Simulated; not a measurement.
# O6Ti2Co2, a composed functional: a self-consistent calculation at fixed positions

Program: an electronic-structure code (development build), plane waves with its own PAW datasets. The cell is a known structure type with other elements put in, at an estimated volume. It was generated, and needn't be a real material.

## Input

Lengths are in Å, energies in eV and positions fractional. Keys for the starting density, mixing and convergence are left out.

```yaml
crystal:
  lattice:
    - [2.485045, 4.304223, 0.0]
    - [-2.485045, 4.304223, 0.0]
    - [-2.485045, 1.434738, 4.190646]
  atoms:
    - { symbol: O, position: [0.665, 0.085, 0.75] }
    - { symbol: O, position: [0.25, 0.915, 0.75] }
    - { symbol: O, position: [0.835, 0.5, 0.75] }
    - { symbol: O, position: [0.75, 0.085, 0.25] }
    - { symbol: O, position: [0.335, 0.915, 0.25] }
    - { symbol: O, position: [0.165, 0.5, 0.25] }
    - { symbol: Ti, position: [0.0, 0.0, 0.0] }
    - { symbol: Ti, position: [0.5, 0.0, 0.5] }
    - { symbol: Co, position: [0.25, 0.5, 0.75] }
    - { symbol: Co, position: [0.75, 0.5, 0.25] }
kpoints:
  mp_grid: { grid: [5, 5, 4], shift: [0.0, 0.0, 0.0] }
magnetization:
  spin_polarized: false
scf:
  occupations: { method: fermi_dirac }
  lower_state_search: "off"
hamiltonian:
  pseudopotentials: { kind: paw }
  xc: { exchange: r2scan, correlation: pbesol }
basis:
  ecutwfc: 500
```

## Result

- Free energy: -18707.6547 eV per cell, -1870.7655 eV per atom (its zero depends on the PAW datasets)
- Energy extrapolated to zero smearing: -18707.4401 eV per cell
- Valence electrons: 94
- k-points at the start of the run: 33
- Spin: not polarised

Electrons near each atom are the smooth valence density's integral over a sphere (radii in Å: O 0.95, Ti 1.40, Co 1.39). The spheres may overlap, only waves up to 11 Å⁻¹ are summed, and the values aren't ionic charges.

| Atom | Electrons |
|---|---|
| O 1 | 5.90 |
| O 2 | 5.90 |
| O 3 | 5.90 |
| O 4 | 5.90 |
| O 5 | 5.90 |
| O 6 | 5.90 |
| Ti 7 | 13.56 |
| Ti 8 | 13.56 |
| Co 9 | 16.27 |
| Co 10 | 16.27 |

Long-wave Fourier components of the smooth valence density, as the integral over the cell of the density times exp(-iG·r), in electrons:

| h k l | d, Å | Re | Im |
|---|---|---|---|
| 0 1 0 | 3.551 | -3.59 | 0.00 |
| 1 0 -1 | 3.551 | -3.59 | 0.00 |
| 1 1 1 | 3.551 | -3.59 | 0.00 |
| 0 1 2 | 2.538 | 29.6 | 0.00 |
| 1 0 1 | 2.538 | 29.6 | 0.00 |
| 1 1 -1 | 2.538 | 29.6 | 0.00 |
| 1 -1 -1 | 2.485 | 25.0 | 0.00 |
| 1 2 1 | 2.485 | 25.0 | 0.00 |
| 2 1 0 | 2.485 | 25.0 | 0.00 |
| 1 2 0 | 2.138 | 12.7 | 0.00 |
| 1 2 2 | 2.138 | -12.7 | 0.00 |
| 1 -1 0 | 2.138 | -12.7 | 0.00 |
| 1 -1 -2 | 2.138 | 12.7 | 0.00 |
| 2 1 1 | 2.138 | 12.7 | 0.00 |

This state isn't known to be the ground state. Spin polarisation was switched off, and a magnetic state may lie much lower.
